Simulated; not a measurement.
# Li4Si2Ba2, a composed functional: a self-consistent calculation at fixed positions

Program: an electronic-structure code (development build), plane waves with its own PAW datasets. The cell is strained, with displaced atoms. It was generated, and needn't be a real material.

## Input

Lengths are in Å, energies in eV and positions fractional. Keys for the starting density, mixing and convergence are left out.

```yaml
crystal:
  lattice:
    - [4.664663, -0.007688, 0.01516]
    - [-0.010949, 6.79488, -0.046346]
    - [0.01999, -0.042913, 6.150888]
  atoms:
    - { symbol: Li, position: [0.031102, 0.236293, 0.617496] }
    - { symbol: Li, position: [0.028048, 0.683047, 0.564171] }
    - { symbol: Li, position: [0.521496, 0.279363, 0.485872] }
    - { symbol: Li, position: [0.503405, 0.741432, 0.402401] }
    - { symbol: Si, position: [0.973204, 0.461534, 0.29467] }
    - { symbol: Si, position: [0.46854, 0.984898, 0.703942] }
    - { symbol: Ba, position: [0.921642, 0.046433, 0.177518] }
    - { symbol: Ba, position: [0.484077, 0.483095, 0.869779] }
kpoints:
  mp_grid: { grid: [3, 2, 2], shift: [0, 0, 0] }
magnetization:
  spin_polarized: false
scf:
  occupations: { method: fermi_dirac }
hamiltonian:
  pseudopotentials: { kind: paw }
  xc:
    exchange: pbe
    correlation: pbe
    exx: { coeff: 0.367, omega: 0.244 }
basis:
  ecutwfc: 420
```

## Result

The hybrid ran on the mesh above. Its free energy and density were then corrected to a 4×3×3 mesh, by adding the change that a PBE run showed between the two meshes.

- Free energy: -14005.6518 eV per cell, -1750.7065 eV per atom (its zero depends on the PAW datasets)
- Valence electrons: 40
- k-points at the start of the run: 8
- Spin: not polarised

Electrons near each atom are the smooth valence density's integral over a sphere (radii in Å: Li 1.40, Si 1.40, Ba 1.40). The spheres may overlap, only waves up to 11 Å⁻¹ are summed, and the values aren't ionic charges.

| Atom | Electrons |
|---|---|
| Li 1 | 2.82 |
| Li 2 | 2.85 |
| Li 3 | 2.93 |
| Li 4 | 2.72 |
| Si 5 | 3.21 |
| Si 6 | 3.06 |
| Ba 7 | 7.39 |
| Ba 8 | 7.37 |

Long-wave Fourier components of the smooth valence density, as the integral over the cell of the density times exp(-iG·r), in electrons:

| h k l | d, Å | Re | Im |
|---|---|---|---|
| 0 1 0 | 6.794 | -1.63 | -3.75 |
| 0 0 1 | 6.150 | -2.46 | -0.24 |
| 1 0 0 | 4.665 | -0.66 | 1.69 |
| 0 1 -1 | 4.591 | -0.25 | 3.73 |
| 0 1 1 | 4.529 | -0.36 | -5.52 |
| 1 -1 0 | 3.851 | 4.15 | 3.65 |
| 1 1 0 | 3.840 | 5.93 | 0.48 |
| 1 0 1 | 3.728 | 2.49 | -6.35 |
| 1 0 -1 | 3.705 | -4.44 | 8.22 |
| 0 2 0 | 3.397 | 3.27 | -1.67 |
| 1 -1 1 | 3.284 | 8.21 | 1.92 |
| 1 1 -1 | 3.261 | 5.40 | 1.72 |
| 1 1 1 | 3.253 | 4.58 | -0.48 |
| 1 -1 -1 | 3.245 | 2.07 | 1.40 |

This state isn't known to be the ground state.
